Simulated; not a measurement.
# Pa4, a composed functional: a self-consistent calculation at fixed positions

Program: an electronic-structure code (development build), plane waves with its own PAW datasets. The cell is strained, with displaced atoms. It was generated, and needn't be a real material.

## Input

Lengths are in Å, energies in eV and positions fractional. Keys for the starting density, mixing and convergence are left out.

```yaml
crystal:
  lattice:
    - [-2.101699, 6.008308, 1.721873]
    - [1.911102, 2.003528, 4.931367]
    - [1.985944, 1.944513, -1.650196]
  atoms:
    - { symbol: Pa, position: [0.989285, 0.001821, 0.960993] }
    - { symbol: Pa, position: [0.503953, 0.49187, 0.007636] }
    - { symbol: Pa, position: [0.505116, 0.979918, 0.445145] }
    - { symbol: Pa, position: [0.983368, 0.494282, 0.487543] }
kpoints:
  mp_grid: { grid: [3, 4, 6], shift: [0.0, 0.5, 0.0] }
magnetization:
  spin_polarized: false
scf:
  occupations: { method: fermi_dirac, width: 0.0447 }
  lower_state_search: "off"
hamiltonian:
  pseudopotentials: { kind: paw }
  xc:
    exchange: { pbe: { weight: 1.0, kappa: 1.059, mu: 0.1735 } }
    correlation: pbesol
basis:
  ecutwfc: 420
```

## Result

- Free energy: -54311.5873 eV per cell, -13577.8968 eV per atom (its zero depends on the PAW datasets)
- Energy extrapolated to zero smearing: -54311.5524 eV per cell
- Valence electrons: 52
- k-points at the start of the run: 36
- Spin: not polarised

Electrons near each atom are the smooth valence density's integral over a sphere (radii in Å: Pa 1.40). The spheres may overlap, only waves up to 11 Å⁻¹ are summed, and the values aren't ionic charges.

| Atom | Electrons |
|---|---|
| Pa 1 | 9.95 |
| Pa 2 | 9.96 |
| Pa 3 | 9.96 |
| Pa 4 | 9.95 |

Long-wave Fourier components of the smooth valence density, as its integral over the cell times exp(-iG·r), in electrons:

| h k l | d, Å | Re | Im |
|---|---|---|---|
| 1 0 0 | 5.715 | -0.07 | 2.24 |
| 1 1 0 | 5.113 | 0.11 | -1.39 |
| 0 1 0 | 5.022 | -0.06 | 0.26 |
| 2 1 0 | 3.193 | 0.11 | -0.30 |
| 1 -1 0 | 3.127 | 0.05 | 0.48 |
| 0 0 1 | 3.123 | 0.16 | -1.12 |
| 1 0 1 | 3.095 | -0.39 | 2.51 |
| 2 0 0 | 2.857 | 16.9 | 0.97 |
| 0 1 -1 | 2.834 | -0.04 | -0.75 |
| 1 2 0 | 2.826 | 0.06 | -0.33 |
| 1 1 1 | 2.776 | 15.3 | 3.65 |
| 1 1 -1 | 2.567 | 13.1 | -0.99 |
| 2 2 0 | 2.556 | 12.9 | 2.07 |
| 1 -1 1 | 2.513 | 12.3 | 1.65 |

This state isn't known to be the ground state.
